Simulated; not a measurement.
# SbRbS2, a composed functional: a self-consistent calculation at fixed positions

Program: an electronic-structure code (development build), plane waves with its own PAW datasets. The cell is a known structure type with other elements put in, at an estimated volume. It was generated, and needn't be a real material.

## Input

Lengths are in Å, energies in eV and positions fractional. Keys for the starting density, mixing and convergence are left out.

```yaml
crystal:
  lattice:
    - [4.107578, 0.0, 0.0]
    - [-2.053789, 3.557273, 0.0]
    - [-2.053789, 1.185758, 7.727759]
  atoms:
    - { symbol: Sb, position: [0.5, 0.5, 0.5] }
    - { symbol: Rb, position: [0.0, 0.0, 0.0] }
    - { symbol: S, position: [0.2309, 0.7691, 0.6927] }
    - { symbol: S, position: [0.7691, 0.2309, 0.3073] }
kpoints:
  mp_grid: { grid: [3, 3, 1], shift: [0, 0, 0] }
magnetization:
  spin_polarized: false
scf:
  occupations: { method: fermi_dirac }
hamiltonian:
  pseudopotentials: { kind: paw }
  xc: { preset: r2scan0, exx: 0.095 }
basis:
  ecutwfc: 500
```

## Result

The hybrid ran on the mesh above. Its free energy and density were then corrected to a 5×5×3 mesh, by adding the change that an r2SCAN run showed between the two meshes.

- Free energy: -11591.3889 eV per cell, -2897.8472 eV per atom (its zero depends on the PAW datasets)
- Valence electrons: 36
- k-points at the start of the run: 4
- Spin: not polarised

Electrons near each atom are the smooth valence density's integral over a sphere (radii in Å: Sb 1.40, Rb 1.40, S 1.32). The spheres may overlap, only waves up to 11 Å⁻¹ are summed, and the values aren't ionic charges.

| Atom | Electrons |
|---|---|
| Sb 1 | 12.76 |
| Rb 2 | 7.47 |
| S 3 | 5.27 |
| S 4 | 5.27 |

Long-wave Fourier components of the smooth valence density, as the integral over the cell of the density times exp(-iG·r), in electrons:

| h k l | d, Å | Re | Im |
|---|---|---|---|
| 0 0 1 | 7.728 | -9.58 | 0.00 |
| 0 0 2 | 3.864 | 10.1 | 0.00 |
| 1 0 0 | 3.516 | -4.02 | 0.00 |
| 0 1 0 | 3.516 | -4.02 | 0.00 |
| 1 -1 -1 | 3.516 | -4.02 | 0.00 |
| 0 1 1 | 3.401 | 8.17 | 0.00 |
| 1 0 -1 | 3.401 | 8.17 | 0.00 |
| 1 -1 0 | 3.401 | 8.17 | 0.00 |
| 0 1 -1 | 3.032 | 17.9 | 0.00 |
| 1 0 1 | 3.032 | 17.9 | 0.00 |
| 1 -1 -2 | 3.032 | 17.9 | 0.00 |
| 1 0 -2 | 2.822 | -1.90 | 0.00 |
| 0 1 2 | 2.822 | -1.90 | 0.00 |
| 1 -1 1 | 2.822 | -1.90 | 0.00 |

This state isn't known to be the ground state.
